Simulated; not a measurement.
# Pt6Si6Tm3, PBE: a self-consistent calculation at fixed positions

Program: an electronic-structure code (development build), plane waves with its own PAW datasets. The cell is a slab in vacuum. It was generated, and needn't be a real material.

## Input

Lengths are in Å, energies in eV and positions fractional. Keys for the starting density, mixing and convergence are left out.

```yaml
crystal:
  lattice:
    - [4.086076, 0.0, 0.0]
    - [2.083445, -5.466987, 0.0]
    - [0.0, 0.0, 19.129014]
  atoms:
    - { symbol: Pt, position: [0.624072, 0.726075, 0.145184] }
    - { symbol: Pt, position: [0.471951, 0.037399, 0.344208] }
    - { symbol: Pt, position: [0.350235, 0.327394, 0.537044] }
    - { symbol: Pt, position: [0.18888, 0.595667, 0.046622] }
    - { symbol: Pt, position: [0.050612, 0.904219, 0.246895] }
    - { symbol: Pt, position: [0.864516, 0.138169, 0.447811] }
    - { symbol: Si, position: [0.259138, 0.488035, 0.16774] }
    - { symbol: Si, position: [0.049252, 0.827391, 0.360556] }
    - { symbol: Si, position: [0.850319, 0.134249, 0.563648] }
    - { symbol: Si, position: [0.600841, 0.784199, 0.022709] }
    - { symbol: Si, position: [0.430405, 0.051479, 0.223417] }
    - { symbol: Si, position: [0.317669, 0.377475, 0.421473] }
    - { symbol: Tm, position: [0.951876, 0.142211, 0.101332] }
    - { symbol: Tm, position: [0.781088, 0.474153, 0.301553] }
    - { symbol: Tm, position: [0.530407, 0.777433, 0.486218] }
kpoints:
  mp_grid: { grid: [5, 4, 1], shift: [0.0, 0.5, 0.0] }
magnetization:
  spin_polarized: false
scf:
  occupations: { method: fermi_dirac }
  lower_state_search: "off"
hamiltonian:
  pseudopotentials: { kind: paw }
  xc: pbe
basis:
  ecutwfc: 420
```

## Result

- Free energy: -117693.3003 eV per cell, -7846.2200 eV per atom (its zero depends on the PAW datasets)
- Energy extrapolated to zero smearing: -117692.6801 eV per cell
- Valence electrons: 201
- k-points at the start of the run: 10
- Spin: not polarised

Electrons near each atom are the smooth valence density's integral over a sphere (radii in Å: Pt 1.40, Si 1.40, Tm 1.40). The spheres may overlap, only waves up to 11 Å⁻¹ are summed, and the values aren't ionic charges.

| Atom | Electrons |
|---|---|
| Pt 1 | 17.35 |
| Pt 2 | 17.50 |
| Pt 3 | 17.45 |
| Pt 4 | 17.18 |
| Pt 5 | 17.57 |
| Pt 6 | 17.54 |
| Si 7 | 3.67 |
| Si 8 | 4.26 |
| Si 9 | 4.30 |
| Si 10 | 3.62 |
| Si 11 | 4.56 |
| Si 12 | 4.14 |
| Tm 13 | 20.84 |
| Tm 14 | 20.87 |
| Tm 15 | 20.87 |

Long-wave Fourier components of the smooth valence density, as its integral over the cell times exp(-iG·r), in electrons:

| h k l | d, Å | Re | Im |
|---|---|---|---|
| 0 0 1 | 19.129 | -30.4 | -101 |
| 0 0 2 | 9.565 | 27.7 | -13.3 |
| 0 0 3 | 6.376 | -21.1 | -22.3 |
| 0 1 0 | 5.467 | 13.0 | 4.59 |
| 0 1 1 | 5.256 | -2.07 | 4.02 |
| 0 1 -1 | 5.256 | -21.7 | 29.6 |
| 0 0 4 | 4.782 | 16.3 | -34.4 |
| 0 1 2 | 4.746 | 1.43 | 0.70 |
| 0 1 -2 | 4.746 | -9.36 | -14.1 |
| 0 1 3 | 4.150 | -15.7 | -18.1 |
| 0 1 -3 | 4.150 | -10.3 | 5.08 |
| 1 1 0 | 3.837 | 9.11 | -22.4 |
| 0 0 5 | 3.826 | -51.4 | -5.76 |
| 1 0 0 | 3.818 | -2.14 | 13.6 |

This state isn't known to be the ground state.
